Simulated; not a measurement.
# Ba2Cr2S2O2, LDA: a self-consistent calculation at fixed positions

Program: an electronic-structure code (development build), plane waves with its own PAW datasets. The cell is a known structure type with other elements put in, at an estimated volume. It was generated, and needn't be a real material.

## Input

Lengths are in Å, energies in eV and positions fractional. Keys for the starting density, mixing and convergence are left out.

```yaml
crystal:
  lattice:
    - [3.89689254, 0.0, 0.0]
    - [1.94844577, -6.32159349, 0.0]
    - [0.0, 0.0, -6.01712325]
  atoms:
    - { symbol: Ba, position: [0.39205, 0.2159, 0.75] }
    - { symbol: Ba, position: [0.60795, 0.7841, 0.25] }
    - { symbol: Cr, position: [0.09778, 0.80444, 0.75], spin: 3, spin_axis: [-0.54701, -0.41542, 0.72678] }
    - { symbol: Cr, position: [0.90222, 0.19556, 0.25], spin: 3, spin_axis: [-0.27292, -0.95498, -0.11634] }
    - { symbol: S, position: [0.69394, 0.61212, 0.75] }
    - { symbol: S, position: [0.30606, 0.38788, 0.25] }
    - { symbol: O, position: [0.0, 0.0, 0.0] }
    - { symbol: O, position: [0.0, 0.0, 0.5] }
kpoints:
  mp_grid: { grid: [5, 3, 3], shift: [0.0, 0.0, 0.0] }
magnetization:
  noncollinear: true
  spin_orbit: false
scf:
  occupations: { method: fermi_dirac }
hamiltonian:
  pseudopotentials: { kind: paw }
  xc: lda
basis:
  ecutwfc: 420
```

## Result

- Free energy: -21062.9095 eV per cell, -2632.8637 eV per atom (its zero depends on the PAW datasets)
- Energy extrapolated to zero smearing: -21062.8219 eV per cell
- Valence electrons: 72
- k-points at the start of the run: 16
- Spin: spinor wavefunctions
- Total spin moment of the cell: about (0.0, 0.0, 0.0) μB

Electrons near each atom are the smooth valence density's integral over a sphere (radii in Å: Ba 1.40, Cr 1.40, S 1.32, O 0.95). The spheres may overlap, only waves up to 11 Å⁻¹ are summed, and the values aren't ionic charges. The spin moments are the program's own, under a smooth weight round each atom that overlaps its neighbours', so an atom can show some of a neighbour's spin and they needn't add up to the total.

| Atom | Electrons | Spin moment (x, y, z), μB |
|---|---|---|
| Ba 1 | 7.42 | 0.00, 0.01, 0.01 |
| Ba 2 | 7.42 | 0.00, -0.01, -0.01 |
| Cr 3 | 13.79 | -0.67, 1.33, 2.07 |
| Cr 4 | 13.79 | 0.67, -1.33, -2.07 |
| S 5 | 5.46 | -0.02, 0.05, 0.07 |
| S 6 | 5.46 | 0.02, -0.05, -0.07 |
| O 7 | 5.65 | 0.00, 0.00, 0.00 |
| O 8 | 5.65 | 0.00, 0.00, 0.00 |

Long-wave Fourier components of the smooth valence density, as its integral over the cell times exp(-iG·r), in electrons:

| h k l | d, Å | Re | Im |
|---|---|---|---|
| 0 1 0 | 6.322 | 15.2 | 0.00 |
| 0 1 1 | 4.358 | -15.5 | 0.00 |
| 0 1 -1 | 4.358 | 15.5 | 0.00 |
| 1 1 0 | 3.724 | 17.3 | 0.00 |
| 1 0 0 | 3.724 | 17.3 | 0.00 |
| 1 0 1 | 3.167 | 10.5 | 0.00 |
| 1 0 -1 | 3.167 | -10.5 | 0.00 |
| 1 1 1 | 3.167 | -10.5 | 0.00 |
| 1 1 -1 | 3.167 | 10.5 | 0.00 |
| 0 2 0 | 3.161 | -11.7 | 0.00 |
| 0 0 2 | 3.009 | -21.9 | 0.00 |
| 1 2 0 | 2.861 | 10.9 | 0.00 |
| 1 -1 0 | 2.861 | 10.9 | 0.00 |
| 0 2 1 | 2.798 | -4.18 | 0.00 |

This state isn't known to be the ground state.
